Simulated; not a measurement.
# As4NaO6K, PBE: a self-consistent calculation at fixed positions

Program: an electronic-structure code (development build), plane waves with its own PAW datasets. The cell is a known structure type with other elements put in, at an estimated volume. It was generated, and needn't be a real material.

## Input

Lengths are in Å, energies in eV and positions fractional. Keys for the starting density, mixing and convergence are left out.

```yaml
crystal:
  lattice:
    - [2.554035, 4.423714, 0.0]
    - [-2.554035, 4.423714, 0.0]
    - [0.0, 0.0, 8.710909]
  atoms:
    - { symbol: As, position: [0.3333, 0.3334, 0.208] }
    - { symbol: As, position: [0.6666, 0.6667, 0.208] }
    - { symbol: As, position: [0.3333, 0.3334, 0.792] }
    - { symbol: As, position: [0.6667, 0.6667, 0.792] }
    - { symbol: Na, position: [0.0, 0.0, 0.0] }
    - { symbol: O, position: [0.5, 0.5, 0.318] }
    - { symbol: O, position: [0.5, 0.0, 0.318] }
    - { symbol: O, position: [0.0, 0.5, 0.318] }
    - { symbol: O, position: [0.0, 0.5, 0.682] }
    - { symbol: O, position: [0.5, 0.0, 0.682] }
    - { symbol: O, position: [0.5, 0.5, 0.682] }
    - { symbol: K, position: [0.0, 0.0, 0.5] }
kpoints:
  mp_grid: { grid: [4, 4, 2], shift: [0.0, 0.0, 0.5] }
magnetization:
  spin_polarized: false
scf:
  occupations: { method: fermi_dirac }
  lower_state_search: "off"
hamiltonian:
  pseudopotentials: { kind: paw }
  xc: pbe
basis:
  ecutwfc: 420
```

## Result

- Free energy: -25850.3011 eV per cell, -2154.1918 eV per atom (its zero depends on the PAW datasets)
- Energy extrapolated to zero smearing: -25850.2775 eV per cell
- Valence electrons: 114
- k-points at the start of the run: 10
- Spin: not polarised

Electrons near each atom are the smooth valence density's integral over a sphere (radii in Å: As 1.40, Na 1.40, O 0.95, K 1.40). The spheres may overlap, only waves up to 11 Å⁻¹ are summed, and the values aren't ionic charges.

| Atom | Electrons |
|---|---|
| As 1 | 15.51 |
| As 2 | 15.51 |
| As 3 | 15.51 |
| As 4 | 15.51 |
| Na 5 | 8.29 |
| O 6 | 5.86 |
| O 7 | 5.86 |
| O 8 | 5.86 |
| O 9 | 5.86 |
| O 10 | 5.86 |
| O 11 | 5.86 |
| K 12 | 7.81 |

Long-wave Fourier components of the smooth valence density, as its integral over the cell times exp(-iG·r), in electrons:

| h k l | d, Å | Re | Im |
|---|---|---|---|
| 0 0 1 | 8.711 | 0.61 | 0.00 |
| 0 1 0 | 4.424 | -20.5 | 0.01 |
| 1 0 0 | 4.424 | -20.5 | 0.00 |
| 1 1 0 | 4.424 | -20.5 | 0.00 |
| 0 0 2 | 4.356 | -47.2 | 0.00 |
| 0 1 1 | 3.944 | -0.79 | 0.00 |
| 0 1 -1 | 3.944 | -0.79 | 0.00 |
| 1 0 1 | 3.944 | -0.79 | 0.00 |
| 1 0 -1 | 3.944 | -0.79 | -0.01 |
| 1 1 1 | 3.944 | -0.79 | 0.00 |
| 1 1 -1 | 3.944 | -0.79 | 0.01 |
| 0 1 2 | 3.104 | 35.2 | -0.01 |
| 0 1 -2 | 3.104 | 35.2 | -0.01 |
| 1 0 2 | 3.104 | 35.2 | 0.01 |

This state isn't known to be the ground state.
